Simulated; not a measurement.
# BiF2, a composed functional: a self-consistent calculation at fixed positions

Program: an electronic-structure code (development build), plane waves with its own PAW datasets. The system is an isolated atom, molecule or cluster in a periodic box.

## Input

Lengths are in Å, energies in eV and positions fractional. Keys for the starting density, mixing and convergence are left out.

```yaml
crystal:
  lattice:
    - [12.284655, 0.0, 0.0]
    - [0.0, 12.284655, 0.0]
    - [0.0, 0.0, 12.284655]
  atoms:
    - { symbol: Bi, position: [0.5, 0.5, 0.5] }
    - { symbol: F, position: [0.637122464, 0.5, 0.595126038] }
    - { symbol: F, position: [0.362877536, 0.5, 0.595126038] }
kpoints:
  mp_grid: { grid: [1, 1, 1], shift: [0.0, 0.0, 0.0] }
magnetization:
  spin_polarized: false
scf:
  occupations: { method: fermi_dirac }
  lower_state_search: "off"
hamiltonian:
  pseudopotentials: { kind: paw }
  xc:
    exchange: { pbe: { weight: 1.0, kappa: 0.476, mu: 0.1127 } }
    correlation: lda
basis:
  ecutwfc: 420
```

## Result

- Free energy: -13908.9836 eV per cell, -4636.3279 eV per atom (its zero depends on the PAW datasets)
- Energy extrapolated to zero smearing: -13908.9143 eV per cell
- Valence electrons: 29
- k-points at the start of the run: 1
- Spin: not polarised

Electrons near each atom are the smooth valence density's integral over a sphere (radii in Å: Bi 1.40, F 0.96). The spheres may overlap, only waves up to 11 Å⁻¹ are summed, and the values aren't ionic charges.

| Atom | Electrons |
|---|---|
| Bi 1 | 12.78 |
| F 2 | 6.65 |
| F 3 | 6.65 |

Long-wave Fourier components of the smooth valence density, as its integral over the cell times exp(-iG·r), in electrons:

| h k l | d, Å | Re | Im |
|---|---|---|---|
| 0 0 1 | 12.285 | -25.7 | 8.08 |
| 0 1 0 | 12.285 | -28.1 | 0.00 |
| 1 0 0 | 12.285 | -23.1 | 0.00 |
| 0 1 1 | 8.687 | 24.8 | -7.94 |
| 0 1 -1 | 8.687 | 24.8 | 7.94 |
| 1 0 1 | 8.687 | 20.8 | -5.13 |
| 1 0 -1 | 8.687 | 20.8 | 5.13 |
| 1 1 0 | 8.687 | 22.3 | 0.00 |
| 1 -1 0 | 8.687 | 22.3 | 0.00 |
| 1 1 1 | 7.093 | -20.1 | 5.05 |
| 1 1 -1 | 7.093 | -20.1 | -5.05 |
| 1 -1 1 | 7.093 | -20.1 | 5.05 |
| 1 -1 -1 | 7.093 | -20.1 | -5.05 |
| 0 0 2 | 6.142 | 17.2 | -12.6 |

This state isn't known to be the ground state.
